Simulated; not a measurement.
# Rh4Ti4Sb4, PBE +U: a self-consistent calculation at fixed positions

Program: an electronic-structure code (development build), plane waves with its own PAW datasets. The cell is a known structure type with other elements put in, at an estimated volume. It was generated, and needn't be a real material.

## Input

Lengths are in Å, energies in eV and positions fractional. Keys for the starting density, mixing and convergence are left out.

```yaml
crystal:
  lattice:
    - [6.59473, 0.0, 0.0]
    - [0.0, 3.97308, 0.0]
    - [0.0, 0.0, 7.692116]
  atoms:
    - { symbol: Rh, position: [0.855, 0.25, 0.064] }
    - { symbol: Rh, position: [0.645, 0.75, 0.564] }
    - { symbol: Rh, position: [0.355, 0.25, 0.436] }
    - { symbol: Rh, position: [0.145, 0.75, 0.936] }
    - { symbol: Ti, position: [0.972, 0.25, 0.684] }
    - { symbol: Ti, position: [0.528, 0.75, 0.184] }
    - { symbol: Ti, position: [0.472, 0.25, 0.816] }
    - { symbol: Ti, position: [0.028, 0.75, 0.316] }
    - { symbol: Sb, position: [0.243, 0.25, 0.122] }
    - { symbol: Sb, position: [0.257, 0.75, 0.622] }
    - { symbol: Sb, position: [0.743, 0.25, 0.378] }
    - { symbol: Sb, position: [0.757, 0.75, 0.878] }
kpoints:
  mp_grid: { grid: [3, 5, 3], shift: [0.5, 0.0, 0.5] }
magnetization:
  spin_polarized: false
scf:
  occupations: { method: fermi_dirac }
  lower_state_search: "off"
hamiltonian:
  pseudopotentials: { kind: paw }
  xc: pbe
  hubbard:
    projectors: all-electron-ortho-atomic
    sites:
      - { species: Rh, l: d, u_eff: 2.47 }
      - { species: Ti, l: d, u_eff: 6.57 }
basis:
  ecutwfc: 420
```

## Result

- Free energy: -61524.4199 eV per cell, -5127.0350 eV per atom (its zero depends on the PAW datasets)
- Energy extrapolated to zero smearing: -61524.3448 eV per cell
- Valence electrons: 176
- k-points at the start of the run: 12
- Spin: not polarised

Electrons near each atom are the smooth valence density's integral over a sphere (radii in Å: Rh 1.40, Ti 1.40, Sb 1.40). The spheres may overlap, only waves up to 11 Å⁻¹ are summed, and the values aren't ionic charges.

| Atom | Electrons |
|---|---|
| Rh 1 | 16.72 |
| Rh 2 | 16.72 |
| Rh 3 | 16.72 |
| Rh 4 | 16.72 |
| Ti 5 | 10.77 |
| Ti 6 | 10.77 |
| Ti 7 | 10.77 |
| Ti 8 | 10.77 |
| Sb 9 | 13.65 |
| Sb 10 | 13.65 |
| Sb 11 | 13.65 |
| Sb 12 | 13.65 |

Eigenvalues of the Hubbard occupation matrices (for one spin):

- Rh 1 4d: 0.85 0.86 0.87 0.88 0.91
- Rh 2 4d: 0.85 0.86 0.87 0.88 0.91
- Rh 3 4d: 0.85 0.86 0.87 0.88 0.91
- Rh 4 4d: 0.85 0.86 0.87 0.88 0.91
- Ti 5 3d: 0.07 0.10 0.14 0.24 0.81
- Ti 6 3d: 0.07 0.10 0.14 0.24 0.81
- Ti 7 3d: 0.07 0.10 0.14 0.24 0.81
- Ti 8 3d: 0.07 0.10 0.14 0.24 0.81

Long-wave Fourier components of the smooth valence density, as the integral over the cell of the density times exp(-iG·r), in electrons:

| h k l | d, Å | Re | Im |
|---|---|---|---|
| 1 0 1 | 5.007 | 18.4 | 0.00 |
| 1 0 -1 | 5.007 | 18.4 | 0.00 |
| 0 0 2 | 3.846 | 14.1 | 0.00 |
| 0 1 1 | 3.530 | -17.4 | 0.00 |
| 0 1 -1 | 3.530 | 17.4 | 0.00 |
| 1 0 2 | 3.322 | -7.81 | 0.00 |
| 1 0 -2 | 3.322 | 7.81 | 0.00 |
| 2 0 0 | 3.297 | -20.3 | 0.00 |
| 1 1 1 | 3.112 | 4.05 | 0.00 |
| 1 1 -1 | 3.112 | 4.05 | 0.00 |
| 1 -1 1 | 3.112 | -4.05 | 0.00 |
| 1 -1 -1 | 3.112 | -4.05 | 0.00 |
| 2 0 1 | 3.031 | 5.02 | 0.00 |
| 2 0 -1 | 3.031 | -5.02 | 0.00 |

A later search on this cell and these settings reached a lower state, so the state above isn't the ground state.
